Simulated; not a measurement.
# Zn3Sn3Yb3Ba2Si2Nb2, a composed functional: a self-consistent calculation at fixed positions

Program: an electronic-structure code (development build), plane waves with its own PAW datasets. The cell is a stack of two films. It was generated, and needn't be a real material.

## Input

Lengths are in Å, energies in eV and positions fractional. Keys for the starting density, mixing and convergence are left out.

```yaml
crystal:
  lattice:
    - [4.552813, 0.044518, -0.010522]
    - [2.314957, 4.116325, 0.107052]
    - [-0.048419, 0.596779, 20.658161]
  atoms:
    - { symbol: Zn, position: [0.676739, 0.132454, 0.322158] }
    - { symbol: Zn, position: [0.654815, 0.274641, 0.130314] }
    - { symbol: Sn, position: [0.712073, 0.174365, 0.479403] }
    - { symbol: Yb, position: [0.312636, 0.869399, 0.407995] }
    - { symbol: Yb, position: [0.367436, 0.869012, 0.041552] }
    - { symbol: Yb, position: [0.339744, 0.876753, 0.220014] }
    - { symbol: Zn, position: [0.039889, 0.513151, 0.482182] }
    - { symbol: Sn, position: [0.07755, 0.52672, 0.313958] }
    - { symbol: Sn, position: [0.984162, 0.535909, 0.146302] }
    - { symbol: Ba, position: [0.000721, 0.372552, 0.9269] }
    - { symbol: Ba, position: [0.036912, 0.350466, 0.709462] }
    - { symbol: Si, position: [0.294206, 0.720138, 0.60022] }
    - { symbol: Si, position: [0.721509, 0.961728, 0.821115] }
    - { symbol: Nb, position: [0.384331, 0.657205, 0.821125] }
    - { symbol: Nb, position: [0.737338, 0.969076, 0.602971] }
kpoints:
  mp_grid: { grid: [5, 5, 1], shift: [0.0, 0.5, 0.0] }
magnetization:
  spin_polarized: false
scf:
  occupations: { method: fermi_dirac, width: 0.0373 }
  lower_state_search: "off"
hamiltonian:
  pseudopotentials: { kind: paw }
  xc: { exchange: { b88: 0.42, slater: 0.58 }, correlation: pbe }
basis:
  ecutwfc: 420
```

## Result

- Free energy: -90217.8605 eV per cell, -6014.5240 eV per atom (its zero depends on the PAW datasets)
- Energy extrapolated to zero smearing: -90217.8225 eV per cell
- Valence electrons: 204
- k-points at the start of the run: 13
- Spin: not polarised

Electrons near each atom are the smooth valence density's integral over a sphere (radii in Å: Zn 1.40, Sn 1.40, Yb 1.40, Ba 1.40, Si 1.40, Nb 1.40). The spheres may overlap, only waves up to 11 Å⁻¹ are summed, and the values aren't ionic charges.

| Atom | Electrons |
|---|---|
| Zn 1 | 11.38 |
| Zn 2 | 11.36 |
| Sn 3 | 12.53 |
| Yb 4 | 22.14 |
| Yb 5 | 22.01 |
| Yb 6 | 22.08 |
| Zn 7 | 11.27 |
| Sn 8 | 12.44 |
| Sn 9 | 12.43 |
| Ba 10 | 7.44 |
| Ba 11 | 7.41 |
| Si 12 | 3.46 |
| Si 13 | 3.28 |
| Nb 14 | 11.23 |
| Nb 15 | 11.46 |

Long-wave Fourier components of the smooth valence density, as its integral over the cell times exp(-iG·r), in electrons:

| h k l | d, Å | Re | Im |
|---|---|---|---|
| 0 0 1 | 20.634 | -12.0 | -49.8 |
| 0 0 2 | 10.317 | 3.41 | 1.33 |
| 0 0 3 | 6.878 | -14.4 | -19.5 |
| 0 0 4 | 5.159 | -4.33 | -0.11 |
| 0 0 5 | 4.127 | 10.0 | -19.2 |
| 0 1 0 | 4.088 | 18.3 | 23.7 |
| 0 1 1 | 4.054 | 2.29 | -5.39 |
| 1 1 0 | 4.011 | 5.89 | -23.6 |
| 0 1 -1 | 3.968 | -16.5 | 20.9 |
| 1 1 1 | 3.954 | -13.0 | -30.3 |
| 1 0 0 | 3.945 | -11.6 | -25.3 |
| 1 1 -1 | 3.920 | 13.3 | -26.9 |
| 1 0 -1 | 3.898 | 4.05 | -20.1 |
| 0 1 2 | 3.877 | 5.40 | -4.80 |

This state isn't known to be the ground state.
